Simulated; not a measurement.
# NaCO4, r2SCANh: a self-consistent calculation at fixed positions

Program: an electronic-structure code (development build), plane waves with its own PAW datasets. The cell is a known structure type with other elements put in, at an estimated volume. It was generated, and needn't be a real material.

## Input

Lengths are in Å, energies in eV and positions fractional. Keys for the starting density, mixing and convergence are left out.

```yaml
crystal:
  lattice:
    - [0.0, 3.216329, 3.216329]
    - [3.216329, 0.0, 3.216329]
    - [3.216329, 3.216329, 0.0]
  atoms:
    - { symbol: Na, position: [0.5, 0.5, 0.5] }
    - { symbol: C, position: [0.0, 0.0, 0.0] }
    - { symbol: O, position: [0.127, 0.127, 0.127] }
    - { symbol: O, position: [0.619, 0.127, 0.127] }
    - { symbol: O, position: [0.127, 0.127, 0.619] }
    - { symbol: O, position: [0.127, 0.619, 0.127] }
kpoints:
  mp_grid: { grid: [3, 3, 3], shift: [0, 0, 0] }
magnetization:
  spin_polarized: false
scf:
  occupations: { method: methfessel_paxton, width: 0.0309 }
hamiltonian:
  pseudopotentials: { kind: paw }
  xc: r2scanh
basis:
  ecutwfc: 500
```

## Result

The hybrid ran on the mesh above. Its free energy and density were then corrected to a 5×5×5 mesh, by adding the change that an r2SCAN run showed between the two meshes.

- Free energy: -4004.1152 eV per cell, -667.3525 eV per atom (its zero depends on the PAW datasets)
- Valence electrons: 37
- k-points at the start of the run: 4
- Spin: not polarised

Electrons near each atom are the smooth valence density's integral over a sphere (radii in Å: Na 1.40, C 1.06, O 0.95). The spheres may overlap, only waves up to 11 Å⁻¹ are summed, and the values aren't ionic charges.

| Atom | Electrons |
|---|---|
| Na 1 | 8.22 |
| C 2 | 5.35 |
| O 3 | 5.63 |
| O 4 | 5.63 |
| O 5 | 5.63 |
| O 6 | 5.63 |

Long-wave Fourier components of the smooth valence density, as its integral over the cell times exp(-iG·r), in electrons:

| h k l | d, Å | Re | Im |
|---|---|---|---|
| 0 0 1 | 3.714 | 1.92 | -7.23 |
| 0 1 0 | 3.714 | 1.92 | -7.23 |
| 1 0 0 | 3.714 | 1.92 | -7.23 |
| 1 1 1 | 3.714 | 1.92 | 7.23 |
| 0 1 1 | 3.216 | 8.52 | 0.00 |
| 1 0 1 | 3.216 | 8.52 | 0.00 |
| 1 1 0 | 3.216 | 8.52 | 0.00 |
| 0 1 -1 | 2.274 | 7.12 | 0.00 |
| 1 0 -1 | 2.274 | 7.12 | 0.00 |
| 1 1 2 | 2.274 | 7.12 | 0.00 |
| 1 2 1 | 2.274 | 7.12 | 0.00 |
| 1 -1 0 | 2.274 | 7.12 | 0.00 |
| 2 1 1 | 2.274 | 7.12 | 0.00 |
| 0 1 2 | 1.940 | -8.25 | -4.01 |

This state isn't known to be the ground state.
